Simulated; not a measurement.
# F, PBE: a self-consistent calculation at fixed positions

Program: an electronic-structure code (development build), plane waves with its own PAW datasets. The system is an isolated atom, molecule or cluster in a periodic box.

## Input

Lengths are in Å, energies in eV and positions fractional. Keys for the starting density, mixing and convergence are left out.

```yaml
crystal:
  lattice:
    - [7.235462, 0.0, 0.0]
    - [0.0, 8.975902, 0.0]
    - [0.0, 0.0, 6.608651]
  atoms:
    - { symbol: F, position: [0.601948, 0.4391, 0.264859] }
kpoints:
  mp_grid: { grid: [1, 1, 1], shift: [0.0, 0.0, 0.0] }
magnetization:
  spin_polarized: false
scf:
  occupations: { method: fermi_dirac }
  lower_state_search: "off"
hamiltonian:
  pseudopotentials: { kind: paw }
  xc: pbe
basis:
  ecutwfc: 420
```

## Result

- Free energy: -804.0289 eV per cell, -804.0289 eV per atom (its zero depends on the PAW datasets)
- Energy extrapolated to zero smearing: -803.8937 eV per cell
- Valence electrons: 7
- k-points at the start of the run: 1
- Spin: not polarised

Electrons near each atom are the smooth valence density's integral over a sphere (radii in Å: F 0.96). The spheres may overlap, only waves up to 11 Å⁻¹ are summed, and the values aren't ionic charges.

| Atom | Electrons |
|---|---|
| F 1 | 6.24 |

Long-wave Fourier components of the smooth valence density, as its integral over the cell times exp(-iG·r), in electrons:

| h k l | d, Å | Re | Im |
|---|---|---|---|
| 0 1 0 | 8.976 | -6.27 | -2.53 |
| 1 0 0 | 7.236 | -5.32 | 3.97 |
| 0 0 1 | 6.609 | -0.61 | -6.54 |
| 1 1 0 | 5.633 | 6.21 | -1.64 |
| 1 -1 0 | 5.633 | 3.34 | -5.48 |
| 0 1 1 | 5.322 | -1.81 | 6.09 |
| 0 1 -1 | 5.322 | 2.91 | -5.65 |
| 1 0 1 | 4.880 | 4.18 | 4.64 |
| 1 0 -1 | 4.880 | -3.25 | -5.33 |
| 0 2 0 | 4.488 | 4.41 | 4.24 |
| 1 1 1 | 4.287 | -2.08 | -5.68 |
| 1 1 -1 | 4.287 | 0.99 | 5.96 |
| 1 -1 1 | 4.287 | -5.43 | -2.65 |
| 1 -1 -1 | 4.287 | 4.85 | 3.62 |

This state isn't known to be the ground state.
